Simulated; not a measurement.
# SeLi2, r2SCAN: a self-consistent calculation at fixed positions

Program: an electronic-structure code (development build), plane waves with its own PAW datasets. The cell is a known structure type with other elements put in, at an estimated volume. It was generated, and needn't be a real material.

## Input

Lengths are in Å, energies in eV and positions fractional. Keys for the starting density, mixing and convergence are left out.

```yaml
crystal:
  lattice:
    - [0.0, 3.120243, 3.120243]
    - [3.120243, 0.0, 3.120243]
    - [3.120243, 3.120243, 0.0]
  atoms:
    - { symbol: Se, position: [0.0, 0.0, 0.0] }
    - { symbol: Li, position: [0.25, 0.25, 0.25] }
    - { symbol: Li, position: [0.75, 0.75, 0.75] }
kpoints:
  mp_grid: { grid: [5, 5, 5], shift: [0.0, 0.0, 0.0] }
magnetization:
  spin_polarized: false
scf:
  occupations: { method: methfessel_paxton, width: 0.1937 }
  lower_state_search: "off"
hamiltonian:
  pseudopotentials: { kind: paw }
  xc: r2scan
basis:
  ecutwfc: 500
```

## Result

- Free energy: -5892.5955 eV per cell, -1964.1985 eV per atom (its zero depends on the PAW datasets)
- Energy extrapolated to zero smearing: -5892.5955 eV per cell
- Valence electrons: 22
- k-points at the start of the run: 10
- Spin: not polarised

Electrons near each atom are the smooth valence density's integral over a sphere (radii in Å: Se 1.40, Li 1.40). The spheres may overlap, only waves up to 11 Å⁻¹ are summed, and the values aren't ionic charges.

| Atom | Electrons |
|---|---|
| Se 1 | 15.09 |
| Li 2 | 2.55 |
| Li 3 | 2.55 |

Long-wave Fourier components of the smooth valence density, as its integral over the cell times exp(-iG·r), in electrons:

| h k l | d, Å | Re | Im |
|---|---|---|---|
| 0 1 0 | 3.603 | 12.2 | 0.00 |
| 1 0 0 | 3.603 | 12.2 | 0.00 |
| 0 0 1 | 3.603 | 12.2 | 0.00 |
| 1 1 1 | 3.603 | 12.2 | 0.00 |
| 0 1 1 | 3.120 | 7.51 | 0.00 |
| 1 0 1 | 3.120 | 7.51 | 0.00 |
| 1 1 0 | 3.120 | 7.51 | 0.00 |
| 0 1 -1 | 2.206 | 11.6 | 0.00 |
| 1 0 -1 | 2.206 | 11.6 | 0.00 |
| 1 1 2 | 2.206 | 11.6 | 0.00 |
| 1 2 1 | 2.206 | 11.6 | 0.00 |
| 1 -1 0 | 2.206 | 11.6 | 0.00 |
| 2 1 1 | 2.206 | 11.6 | 0.00 |
| 0 2 1 | 1.882 | 7.21 | 0.00 |

This state isn't known to be the ground state.
